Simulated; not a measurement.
# HoMoSe2, r2SCAN: a self-consistent calculation at fixed positions

Program: an electronic-structure code (development build), plane waves with its own PAW datasets. The cell is a known structure type with other elements put in, then strained and with its atoms displaced. It was generated, and needn't be a real material.

## Input

Lengths are in Å, energies in eV and positions fractional. Keys for the starting density, mixing and convergence are left out.

```yaml
crystal:
  lattice:
    - [1.951318, 3.305088, -0.070678]
    - [-1.982751, 3.323236, -0.09397]
    - [0.052906, -2.3826, 7.062541]
  atoms:
    - { symbol: Ho, position: [0.44732, 0.519422, 0.517433] }
    - { symbol: Mo, position: [0.016124, 0.003258, 0.977591] }
    - { symbol: Se, position: [0.261377, 0.36595, 0.837619] }
    - { symbol: Se, position: [0.727844, 0.626229, 0.209137] }
kpoints:
  mp_grid: { grid: [5, 5, 3], shift: [0.0, 0.5, 0.5] }
magnetization:
  spin_polarized: false
scf:
  occupations: { method: fermi_dirac, width: 0.0318 }
  lower_state_search: standard
hamiltonian:
  pseudopotentials: { kind: paw }
  xc: r2scan
basis:
  ecutwfc: 500
```

## Result

- Free energy: -27253.3796 eV per cell, -6813.3449 eV per atom (its zero depends on the PAW datasets)
- Energy extrapolated to zero smearing: -27253.3335 eV per cell
- Valence electrons: 67
- k-points at the start of the run: 38
- Spin: not polarised

Electrons near each atom are the smooth valence density's integral over a sphere (radii in Å: Ho 1.40, Mo 1.40, Se 1.40). The spheres may overlap, only waves up to 11 Å⁻¹ are summed, and the values aren't ionic charges.

| Atom | Electrons |
|---|---|
| Ho 1 | 18.86 |
| Mo 2 | 12.88 |
| Se 3 | 15.54 |
| Se 4 | 15.21 |

Long-wave Fourier components of the smooth valence density, as its integral over the cell times exp(-iG·r), in electrons:

| h k l | d, Å | Re | Im |
|---|---|---|---|
| 0 0 1 | 7.001 | 4.92 | 2.10 |
| 0 0 2 | 3.500 | 7.16 | 4.06 |
| 0 1 0 | 3.333 | -21.8 | 1.24 |
| 1 0 0 | 3.318 | -7.57 | -5.64 |
| 1 1 -1 | 3.296 | 4.48 | -4.68 |
| 0 1 -1 | 3.265 | 1.33 | -5.29 |
| 1 0 -1 | 3.222 | -0.58 | 0.10 |
| 1 1 0 | 3.114 | 7.04 | 1.08 |
| 1 1 -2 | 2.865 | 38.5 | 9.77 |
| 1 0 1 | 2.816 | 38.1 | 1.11 |
| 0 1 1 | 2.806 | 28.1 | -3.04 |
| 0 1 -2 | 2.688 | -6.90 | -3.66 |
| 1 0 -2 | 2.648 | -16.5 | -13.3 |
| 1 1 1 | 2.540 | -24.0 | 0.60 |

This state isn't known to be the ground state.
